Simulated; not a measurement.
# O4N4H4Hg4, r2SCAN: a self-consistent calculation at fixed positions

Program: an electronic-structure code (development build), plane waves with its own PAW datasets. The cell is a known structure type with other elements put in, at an estimated volume. It was generated, and needn't be a real material.

## Input

Lengths are in Å, energies in eV and positions fractional. Keys for the starting density, mixing and convergence are left out.

```yaml
crystal:
  lattice:
    - [4.942731, 0.0, 0.0]
    - [0.0, 5.895823, 0.0]
    - [0.0, 0.0, 6.828996]
  atoms:
    - { symbol: O, position: [0.5348, 0.0965, 0.1222] }
    - { symbol: O, position: [0.9652, 0.9035, 0.6222] }
    - { symbol: O, position: [0.0348, 0.4035, 0.8778] }
    - { symbol: O, position: [0.4652, 0.5965, 0.3778] }
    - { symbol: "N", position: [0.4099, 0.1076, 0.6233] }
    - { symbol: "N", position: [0.0901, 0.8924, 0.1233] }
    - { symbol: "N", position: [0.9099, 0.3924, 0.3767] }
    - { symbol: "N", position: [0.5901, 0.6076, 0.8767] }
    - { symbol: H, position: [0.3565, 0.0076, 0.1305] }
    - { symbol: H, position: [0.1435, 0.9924, 0.6305] }
    - { symbol: H, position: [0.8565, 0.4924, 0.8695] }
    - { symbol: H, position: [0.6435, 0.5076, 0.3695] }
    - { symbol: Hg, position: [0.2459, 0.5066, 0.6159] }
    - { symbol: Hg, position: [0.2541, 0.4934, 0.1159] }
    - { symbol: Hg, position: [0.7459, 0.9934, 0.3841] }
    - { symbol: Hg, position: [0.7541, 0.0066, 0.8841] }
kpoints:
  mp_grid: { grid: [4, 3, 3], shift: [0.5, 0.5, 0.5] }
magnetization:
  spin_polarized: false
scf:
  occupations: { method: fermi_dirac, width: 0.0188 }
  lower_state_search: "off"
hamiltonian:
  pseudopotentials: { kind: paw }
  xc: r2scan
basis:
  ecutwfc: 500
```

## Result

- Free energy: -59164.8587 eV per cell, -3697.8037 eV per atom (its zero depends on the PAW datasets)
- Energy extrapolated to zero smearing: -59164.8519 eV per cell
- Valence electrons: 128
- k-points at the start of the run: 8
- Spin: not polarised

Electrons near each atom are the smooth valence density's integral over a sphere (radii in Å: O 0.95, N 1.02, H 0.66, Hg 1.40). The spheres may overlap, only waves up to 11 Å⁻¹ are summed, and the values aren't ionic charges.

| Atom | Electrons |
|---|---|
| O 1 | 5.79 |
| O 2 | 5.79 |
| O 3 | 5.79 |
| O 4 | 5.79 |
| N 5 | 4.41 |
| N 6 | 4.41 |
| N 7 | 4.41 |
| N 8 | 4.41 |
| H 9 | 0.97 |
| H 10 | 0.97 |
| H 11 | 0.97 |
| H 12 | 0.97 |
| Hg 13 | 18.58 |
| Hg 14 | 18.58 |
| Hg 15 | 18.58 |
| Hg 16 | 18.58 |

Long-wave Fourier components of the smooth valence density, as its integral over the cell times exp(-iG·r), in electrons:

| h k l | d, Å | Re | Im |
|---|---|---|---|
| 0 1 1 | 4.463 | 0.00 | -3.13 |
| 0 1 -1 | 4.463 | 0.00 | -3.13 |
| 1 0 1 | 4.004 | 0.00 | 6.47 |
| 1 0 -1 | 4.004 | 0.00 | -6.47 |
| 1 1 0 | 3.788 | 0.00 | 53.1 |
| 1 -1 0 | 3.788 | 0.00 | 53.1 |
| 0 0 2 | 3.414 | 7.02 | 0.00 |
| 1 1 1 | 3.312 | -4.00 | -3.38 |
| 1 1 -1 | 3.312 | -4.00 | 3.38 |
| 1 -1 1 | 3.312 | -4.00 | 3.38 |
| 1 -1 -1 | 3.312 | -4.00 | -3.38 |
| 0 1 2 | 2.955 | 0.00 | 22.1 |
| 0 1 -2 | 2.955 | 0.00 | -22.1 |
| 0 2 0 | 2.948 | 59.7 | 0.00 |

This state isn't known to be the ground state.
